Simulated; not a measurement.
# PtSe6Ca, a composed functional: a self-consistent calculation at fixed positions

Program: an electronic-structure code (development build), plane waves with its own PAW datasets. The cell is a known structure type with other elements put in, at an estimated volume. It was generated, and needn't be a real material.

## Input

Lengths are in Å, energies in eV and positions fractional. Keys for the starting density, mixing and convergence are left out.

```yaml
crystal:
  lattice:
    - [6.466133, 0.0, 0.0]
    - [-3.233066, 5.599844, 0.0]
    - [-3.233066, 1.866615, 6.079485]
  atoms:
    - { symbol: Pt, position: [0.0, 0.0, 0.0] }
    - { symbol: Se, position: [0.245, 0.095, 0.79] }
    - { symbol: Se, position: [0.905, 0.36, 0.79] }
    - { symbol: Se, position: [0.64, 0.755, 0.79] }
    - { symbol: Se, position: [0.755, 0.905, 0.21] }
    - { symbol: Se, position: [0.095, 0.64, 0.21] }
    - { symbol: Se, position: [0.36, 0.245, 0.21] }
    - { symbol: Ca, position: [0.5, 0.5, 0.5] }
kpoints:
  mp_grid: { grid: [4, 4, 3], shift: [0.0, 0.0, 0.5] }
magnetization:
  spin_polarized: false
scf:
  occupations: { method: fermi_dirac }
  lower_state_search: "off"
hamiltonian:
  pseudopotentials: { kind: paw }
  xc: { exchange: { slater: 0.19, rpw86: 0.81 }, correlation: lda }
basis:
  ecutwfc: 420
```

## Result

- Free energy: -47512.8519 eV per cell, -5939.1065 eV per atom (its zero depends on the PAW datasets)
- Energy extrapolated to zero smearing: -47512.6589 eV per cell
- Valence electrons: 124
- k-points at the start of the run: 26
- Spin: not polarised

Electrons near each atom are the smooth valence density's integral over a sphere (radii in Å: Pt 1.40, Se 1.40, Ca 1.40). The spheres may overlap, only waves up to 11 Å⁻¹ are summed, and the values aren't ionic charges.

| Atom | Electrons |
|---|---|
| Pt 1 | 17.64 |
| Se 2 | 14.99 |
| Se 3 | 14.99 |
| Se 4 | 14.99 |
| Se 5 | 14.99 |
| Se 6 | 14.99 |
| Se 7 | 14.99 |
| Ca 8 | 8.61 |

Long-wave Fourier components of the smooth valence density, as its integral over the cell times exp(-iG·r), in electrons:

| h k l | d, Å | Re | Im |
|---|---|---|---|
| 0 0 1 | 6.080 | 28.7 | 0.00 |
| 0 1 0 | 5.353 | 13.2 | 0.00 |
| 1 -1 -1 | 5.353 | 13.2 | 0.00 |
| 1 0 0 | 5.353 | 13.2 | 0.00 |
| 0 1 1 | 4.772 | 32.0 | 0.00 |
| 1 0 -1 | 4.772 | 32.0 | 0.00 |
| 1 -1 0 | 4.772 | 32.0 | 0.00 |
| 0 1 -1 | 3.536 | 12.2 | 0.00 |
| 1 -1 -2 | 3.536 | 12.2 | 0.00 |
| 1 0 1 | 3.536 | 12.2 | 0.00 |
| 1 1 0 | 3.233 | -14.7 | 0.00 |
| 1 -2 -1 | 3.233 | -14.7 | 0.00 |
| 2 -1 -1 | 3.233 | -14.7 | 0.00 |
| 1 0 -2 | 3.056 | 4.53 | 0.00 |

This state isn't known to be the ground state.
